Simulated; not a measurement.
# Er2BrCl5, PBE: a self-consistent calculation at fixed positions

Program: an electronic-structure code (development build), plane waves with its own PAW datasets. The cell is a crystal's, with a point defect. It was generated, and needn't be a real material.

## Input

Lengths are in Å, energies in eV and positions fractional. Keys for the starting density, mixing and convergence are left out.

```yaml
crystal:
  lattice:
    - [3.444241, 6.010932, -0.017728]
    - [3.4928, -6.039061, -0.045817]
    - [2.348195, -0.023419, -5.980572]
  atoms:
    - { symbol: Er, position: [0.146778, 0.836565, 0.997613], spin: 3.0 }
    - { symbol: Er, position: [0.832294, 0.166392, 0.00635], spin: 3.0 }
    - { symbol: Br, position: [0.229659, 0.222956, 0.74521], spin: 0.0 }
    - { symbol: Cl, position: [0.779164, 0.770023, 0.256173], spin: 0.0 }
    - { symbol: Cl, position: [0.431685, 0.063029, 0.231968], spin: 0.0 }
    - { symbol: Cl, position: [0.920376, 0.558607, 0.751853], spin: 0.0 }
    - { symbol: Cl, position: [0.582106, 0.944939, 0.741201], spin: 0.0 }
    - { symbol: Cl, position: [0.054551, 0.427973, 0.231479], spin: 0.0 }
kpoints:
  mp_grid: { grid: [3, 3, 3], shift: [0.0, 0.0, 0.5] }
magnetization:
  spin_polarized: true
scf:
  occupations: { method: methfessel_paxton, width: 0.054 }
hamiltonian:
  pseudopotentials: { kind: paw }
  xc: pbe
total_charge: 2
basis:
  ecutwfc: 420
```

## Result

- Free energy: -32375.2376 eV per cell, -4046.9047 eV per atom (its zero depends on the PAW datasets)
- Energy extrapolated to zero smearing: -32375.2379 eV per cell
- Valence electrons: 84
- k-points at the start of the run: 14
- Spin: collinear
- Total spin moment of the cell: about 8.0 μB

Electrons near each atom are the smooth valence density's integral over a sphere (radii in Å: Er 1.40, Br 1.40, Cl 1.28). The spheres may overlap, only waves up to 11 Å⁻¹ are summed, and the values aren't ionic charges. The spin moments are the program's own, from other spheres that don't overlap.

| Atom | Electrons | Spin moment, μB |
|---|---|---|
| Er 1 | 19.73 | 2.92 |
| Er 2 | 19.72 | 2.93 |
| Br 3 | 5.96 | 0.30 |
| Cl 4 | 6.10 | 0.22 |
| Cl 5 | 6.09 | 0.26 |
| Cl 6 | 6.06 | 0.28 |
| Cl 7 | 6.00 | 0.39 |
| Cl 8 | 6.09 | 0.26 |

Long-wave Fourier components of the smooth valence density, as its integral over the cell times exp(-iG·r), in electrons:

| h k l | d, Å | Re | Im |
|---|---|---|---|
| 1 -1 0 | 6.025 | -20.9 | -1.99 |
| 0 0 1 | 5.959 | 38.7 | -0.77 |
| 0 1 0 | 5.689 | 20.9 | -0.50 |
| 1 0 0 | 5.662 | 22.5 | 2.95 |
| 0 1 1 | 5.037 | 19.3 | -0.98 |
| 1 0 1 | 5.001 | 22.0 | 0.00 |
| 1 -1 -1 | 4.246 | -16.5 | -1.48 |
| 1 -1 1 | 4.227 | -15.2 | -1.31 |
| 0 1 -1 | 3.565 | 15.2 | -0.56 |
| 1 0 -1 | 3.564 | 16.4 | 1.16 |
| 1 -2 0 | 3.416 | -29.7 | -3.41 |
| 1 1 1 | 3.414 | 31.8 | 1.80 |
| 2 -1 0 | 3.398 | -29.3 | -4.20 |
| 1 -2 -1 | 3.262 | -8.58 | -4.33 |

This state isn't known to be the ground state. An open f shell has many self-consistent states, and a run often ends in a higher one.
